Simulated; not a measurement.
# O9BaTa2Bi2, r2SCAN: a self-consistent calculation at fixed positions

Program: an electronic-structure code (development build), plane waves with its own PAW datasets. The cell is disordered. It was generated, and needn't be a real material.

## Input

Lengths are in Å, energies in eV and positions fractional. Keys for the starting density, mixing and convergence are left out.

```yaml
crystal:
  lattice:
    - [6.603389, 1.398836, 1.830486]
    - [0.149897, 5.560569, -0.153616]
    - [-0.219572, -0.081511, 5.830394]
  atoms:
    - { symbol: O, position: [0.48716, 0.147415, 0.656615] }
    - { symbol: O, position: [0.642006, 0.281582, 0.397813] }
    - { symbol: Ba, position: [0.812615, 0.020745, 0.949493] }
    - { symbol: Ta, position: [0.365045, 0.642013, 0.333131] }
    - { symbol: Ta, position: [0.58585, 0.57493, 0.758824] }
    - { symbol: O, position: [0.988256, 0.5711, 0.101697] }
    - { symbol: O, position: [0.745288, 0.489411, 0.195628] }
    - { symbol: O, position: [0.898755, 0.455516, 0.425472] }
    - { symbol: O, position: [0.260073, 0.8738, 0.744258] }
    - { symbol: O, position: [0.220696, 0.664945, 0.974799] }
    - { symbol: O, position: [0.971209, 0.087602, 0.474886] }
    - { symbol: O, position: [0.465357, 0.050056, 0.313678] }
    - { symbol: Bi, position: [0.192509, 0.180276, 0.134534] }
    - { symbol: Bi, position: [0.135456, 0.341513, 0.673879] }
kpoints:
  mp_grid: { grid: [3, 4, 3], shift: [0.5, 0.0, 0.5] }
magnetization:
  spin_polarized: false
scf:
  occupations: { method: fermi_dirac }
  lower_state_search: "off"
hamiltonian:
  pseudopotentials: { kind: paw }
  xc: r2scan
total_charge: -1
basis:
  ecutwfc: 500
```

## Result

- Free energy: -55754.3837 eV per cell, -3982.4560 eV per atom (its zero depends on the PAW datasets)
- Energy extrapolated to zero smearing: -55754.2276 eV per cell
- Valence electrons: 121
- k-points at the start of the run: 19
- Spin: not polarised

Electrons near each atom are the smooth valence density's integral over a sphere (radii in Å: O 0.95, Ba 1.40, Ta 1.40, Bi 1.40). The spheres may overlap, only waves up to 11 Å⁻¹ are summed, and the values aren't ionic charges.

| Atom | Electrons |
|---|---|
| O 1 | 5.43 |
| O 2 | 5.40 |
| Ba 3 | 7.41 |
| Ta 4 | 10.68 |
| Ta 5 | 10.69 |
| O 6 | 5.50 |
| O 7 | 5.43 |
| O 8 | 5.48 |
| O 9 | 5.50 |
| O 10 | 5.48 |
| O 11 | 5.51 |
| O 12 | 5.50 |
| Bi 13 | 12.77 |
| Bi 14 | 12.81 |

Long-wave Fourier components of the smooth valence density, as its integral over the cell times exp(-iG·r), in electrons:

| h k l | d, Å | Re | Im |
|---|---|---|---|
| 1 0 0 | 6.629 | 0.78 | -15.1 |
| 0 0 1 | 5.662 | -4.11 | -4.08 |
| 0 1 0 | 5.406 | -12.4 | -14.4 |
| 1 0 1 | 4.924 | 9.59 | -4.91 |
| 1 1 0 | 4.771 | -0.63 | -15.6 |
| 0 1 -1 | 4.112 | 4.29 | 9.25 |
| 1 0 -1 | 3.873 | 4.29 | -1.82 |
| 1 1 1 | 3.815 | -5.53 | 4.87 |
| 1 -1 0 | 3.779 | -3.55 | 2.82 |
| 0 1 1 | 3.735 | -1.42 | 12.0 |
| 1 1 -1 | 3.501 | -0.84 | 2.90 |
| 1 -1 1 | 3.487 | -1.61 | 5.92 |
| 2 0 0 | 3.314 | -3.05 | -6.88 |
| 2 0 1 | 3.214 | -1.32 | -3.06 |

This state isn't known to be the ground state.
